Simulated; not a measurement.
# Li2P2H4O4, a composed functional: a self-consistent calculation at fixed positions

Program: an electronic-structure code (development build), plane waves with its own PAW datasets. The cell is disordered. It was generated, and needn't be a real material.

## Input

Lengths are in Å, energies in eV and positions fractional. Keys for the starting density, mixing and convergence are left out.

```yaml
crystal:
  lattice:
    - [5.782467, -0.024689, -0.300541]
    - [0.9275, 5.790317, -0.058819]
    - [0.48553, -0.229113, 5.000018]
  atoms:
    - { symbol: Li, position: [0.890969, 0.794896, 0.259928] }
    - { symbol: Li, position: [0.032029, 0.472691, 0.734958] }
    - { symbol: P, position: [0.489369, 0.166716, 0.595324] }
    - { symbol: P, position: [0.701106, 0.272777, 0.101916] }
    - { symbol: H, position: [0.860529, 0.022253, 0.678947] }
    - { symbol: H, position: [0.180356, 0.935648, 0.582514] }
    - { symbol: H, position: [0.612873, 0.843614, 0.805244] }
    - { symbol: H, position: [0.107619, 0.95101, 0.903242] }
    - { symbol: O, position: [0.448428, 0.738503, 0.413278] }
    - { symbol: O, position: [0.379026, 0.022367, 0.128131] }
    - { symbol: O, position: [0.285869, 0.442874, 0.264683] }
    - { symbol: O, position: [0.438685, 0.612358, 0.928352] }
kpoints:
  mp_grid: { grid: [3, 3, 4], shift: [0.5, 0.0, 0.5] }
magnetization:
  spin_polarized: false
scf:
  occupations: { method: fermi_dirac }
  lower_state_search: "off"
hamiltonian:
  pseudopotentials: { kind: paw }
  xc: { exchange: { slater: 0.16, rpbe: 0.84 }, correlation: vwn5 }
basis:
  ecutwfc: 420
```

## Result

- Free energy: -4286.5193 eV per cell, -357.2099 eV per atom (its zero depends on the PAW datasets)
- Energy extrapolated to zero smearing: -4286.3838 eV per cell
- Valence electrons: 44
- k-points at the start of the run: 18
- Spin: not polarised

Electrons near each atom are the smooth valence density's integral over a sphere (radii in Å: Li 1.40, P 1.39, H 0.66, O 0.95). The spheres may overlap, only waves up to 11 Å⁻¹ are summed, and the values aren't ionic charges.

| Atom | Electrons |
|---|---|
| Li 1 | 2.22 |
| Li 2 | 2.18 |
| P 3 | 3.76 |
| P 4 | 3.80 |
| H 5 | 0.50 |
| H 6 | 0.45 |
| H 7 | 0.45 |
| H 8 | 0.48 |
| O 9 | 5.21 |
| O 10 | 5.24 |
| O 11 | 5.27 |
| O 12 | 5.23 |

Long-wave Fourier components of the smooth valence density, as its integral over the cell times exp(-iG·r), in electrons:

| h k l | d, Å | Re | Im |
|---|---|---|---|
| 0 1 0 | 5.788 | -1.68 | 2.65 |
| 1 0 0 | 5.713 | -15.5 | -9.05 |
| 0 0 1 | 5.018 | 2.99 | -7.48 |
| 1 1 0 | 4.427 | 1.70 | 0.11 |
| 0 1 -1 | 3.883 | -0.71 | -1.69 |
| 1 0 1 | 3.871 | -6.01 | 3.72 |
| 1 -1 0 | 3.781 | -1.86 | 6.01 |
| 0 1 1 | 3.706 | -0.43 | -1.90 |
| 1 0 -1 | 3.677 | 2.96 | -4.09 |
| 1 1 1 | 3.326 | 4.22 | 0.68 |
| 1 1 -1 | 3.313 | 0.20 | -3.43 |
| 1 -1 1 | 3.119 | 0.21 | -3.11 |
| 1 -1 -1 | 2.929 | 0.24 | -1.19 |
| 0 2 0 | 2.894 | 3.03 | -1.43 |

This state isn't known to be the ground state.
